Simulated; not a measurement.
# KMg2Li2Si2, PBE: a self-consistent calculation at fixed positions

Program: an electronic-structure code (development build), plane waves with its own PAW datasets. The cell is a known structure type with other elements put in, at an estimated volume. It was generated, and needn't be a real material.

## Input

Lengths are in Å, energies in eV and positions fractional. Keys for the starting density, mixing and convergence are left out.

```yaml
crystal:
  lattice:
    - [2.324157, 4.025553, 0.0]
    - [-2.324157, 4.025553, 0.0]
    - [-2.324157, 1.341848, 8.817377]
  atoms:
    - { symbol: K, position: [0.0, 0.0, 0.0] }
    - { symbol: Mg, position: [0.86439, 0.27122, 0.59317] }
    - { symbol: Mg, position: [0.13561, 0.72878, 0.40683] }
    - { symbol: Li, position: [0.42941, 0.14118, 0.28823] }
    - { symbol: Li, position: [0.57059, 0.85882, 0.71177] }
    - { symbol: Si, position: [0.7579, 0.4842, 0.2737] }
    - { symbol: Si, position: [0.2421, 0.5158, 0.7263] }
kpoints:
  mp_grid: { grid: [5, 5, 2], shift: [0.0, 0.0, 0.0] }
magnetization:
  spin_polarized: false
scf:
  occupations: { method: fermi_dirac, width: 0.0594 }
  lower_state_search: "off"
hamiltonian:
  pseudopotentials: { kind: paw }
  xc: pbe
basis:
  ecutwfc: 420
```

## Result

- Free energy: -7067.1135 eV per cell, -1009.5876 eV per atom (its zero depends on the PAW datasets)
- Energy extrapolated to zero smearing: -7067.0949 eV per cell
- Valence electrons: 43
- k-points at the start of the run: 18
- Spin: not polarised

Electrons near each atom are the smooth valence density's integral over a sphere (radii in Å: K 1.40, Mg 1.40, Li 1.40, Si 1.40). The spheres may overlap, only waves up to 11 Å⁻¹ are summed, and the values aren't ionic charges.

| Atom | Electrons |
|---|---|
| K 1 | 7.84 |
| Mg 2 | 8.90 |
| Mg 3 | 8.90 |
| Li 4 | 2.70 |
| Li 5 | 2.70 |
| Si 6 | 3.08 |
| Si 7 | 3.08 |

Long-wave Fourier components of the smooth valence density, as its integral over the cell times exp(-iG·r), in electrons:

| h k l | d, Å | Re | Im |
|---|---|---|---|
| 0 0 1 | 8.817 | -9.89 | 0.00 |
| 0 0 2 | 4.409 | 4.47 | 0.00 |
| 0 1 1 | 3.980 | 13.0 | 0.00 |
| 1 1 0 | 3.980 | 13.0 | 0.00 |
| 1 0 0 | 3.980 | 13.0 | 0.00 |
| 1 0 -1 | 3.851 | 2.81 | 0.00 |
| 1 1 1 | 3.851 | 2.81 | 0.00 |
| 0 1 0 | 3.851 | 2.81 | 0.00 |
| 0 1 2 | 3.439 | -6.57 | 0.00 |
| 1 1 -1 | 3.439 | -6.57 | 0.00 |
| 1 0 1 | 3.439 | -6.57 | 0.00 |
| 1 0 -2 | 3.204 | 1.93 | 0.00 |
| 1 1 2 | 3.204 | 1.93 | 0.00 |
| 0 1 -1 | 3.204 | 1.93 | 0.00 |

This state isn't known to be the ground state.
